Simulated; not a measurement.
# O4Na2Mn2, r2SCAN: a self-consistent calculation at fixed positions

Program: an electronic-structure code (development build), plane waves with its own PAW datasets. The cell matches entry 1527919 of the Crystallography Open Database, at 1.016 times its volume per atom.

## Input

Lengths are in Å, energies in eV and positions fractional. Keys for the starting density, mixing and convergence are left out.

```yaml
crystal:
  lattice:
    - [4.79577459, 0.0, 0.0]
    - [0.0, 2.86741072, 0.0]
    - [0.0, 0.0, 6.34409595]
  atoms:
    - { symbol: O, position: [0.25, 0.75, 0.875] }
    - { symbol: O, position: [0.75, 0.25, 0.125] }
    - { symbol: Na, position: [0.25, 0.25, 0.125] }
    - { symbol: Na, position: [0.75, 0.75, 0.875] }
    - { symbol: Mn, position: [0.25, 0.25, 0.625] }
    - { symbol: Mn, position: [0.75, 0.75, 0.375] }
    - { symbol: O, position: [0.25, 0.75, 0.375] }
    - { symbol: O, position: [0.75, 0.25, 0.625] }
kpoints:
  mp_grid: { grid: [4, 6, 3], shift: [0.0, 0.0, 0.5] }
magnetization:
  spin_polarized: true
scf:
  occupations: { method: fermi_dirac }
hamiltonian:
  pseudopotentials: { kind: paw }
  xc: r2scan
basis:
  ecutwfc: 500
```

## Result

- Free energy: -13062.6216 eV per cell, -1632.8277 eV per atom (its zero depends on the PAW datasets)
- Energy extrapolated to zero smearing: -13062.6056 eV per cell
- Valence electrons: 72
- k-points at the start of the run: 38 (the crystal's symmetry wasn't imposed)
- Spin: collinear
- Total spin moment of the cell: about 0.0 μB

Electrons near each atom are the smooth valence density's integral over a sphere (radii in Å: O 0.95, Na 1.40, Mn 1.40). The spheres may overlap, only waves up to 11 Å⁻¹ are summed, and the values aren't ionic charges. The spin moments are the program's own, from other spheres that don't overlap.

| Atom | Electrons | Spin moment, μB |
|---|---|---|
| O 1 | 5.61 | -0.11 |
| O 2 | 5.61 | 0.11 |
| Na 3 | 8.87 | 0.00 |
| Na 4 | 8.87 | 0.00 |
| Mn 5 | 14.11 | 3.63 |
| Mn 6 | 14.11 | -3.63 |
| O 7 | 5.65 | -0.11 |
| O 8 | 5.65 | 0.11 |

Long-wave Fourier components of the smooth valence density, as its integral over the cell times exp(-iG·r), in electrons:

| h k l | d, Å | Re | Im |
|---|---|---|---|
| 0 0 1 | 6.344 | -7.29 | 0.00 |
| 1 0 1 | 3.826 | 5.97 | 0.00 |
| 1 0 -1 | 3.826 | -5.97 | 0.00 |
| 1 0 2 | 2.646 | -15.1 | 0.00 |
| 1 0 -2 | 2.646 | 15.1 | 0.00 |
| 0 1 1 | 2.613 | 4.31 | 0.00 |
| 0 1 -1 | 2.613 | -4.31 | 0.00 |
| 1 1 0 | 2.461 | -14.8 | 0.00 |
| 1 -1 0 | 2.461 | 14.8 | 0.00 |
| 2 0 0 | 2.398 | -44.6 | 0.00 |
| 1 1 1 | 2.295 | 3.75 | 0.00 |
| 1 1 -1 | 2.295 | 3.75 | 0.00 |
| 1 -1 1 | 2.295 | -3.75 | 0.00 |
| 1 -1 -1 | 2.295 | -3.75 | 0.00 |

This state isn't known to be the ground state.
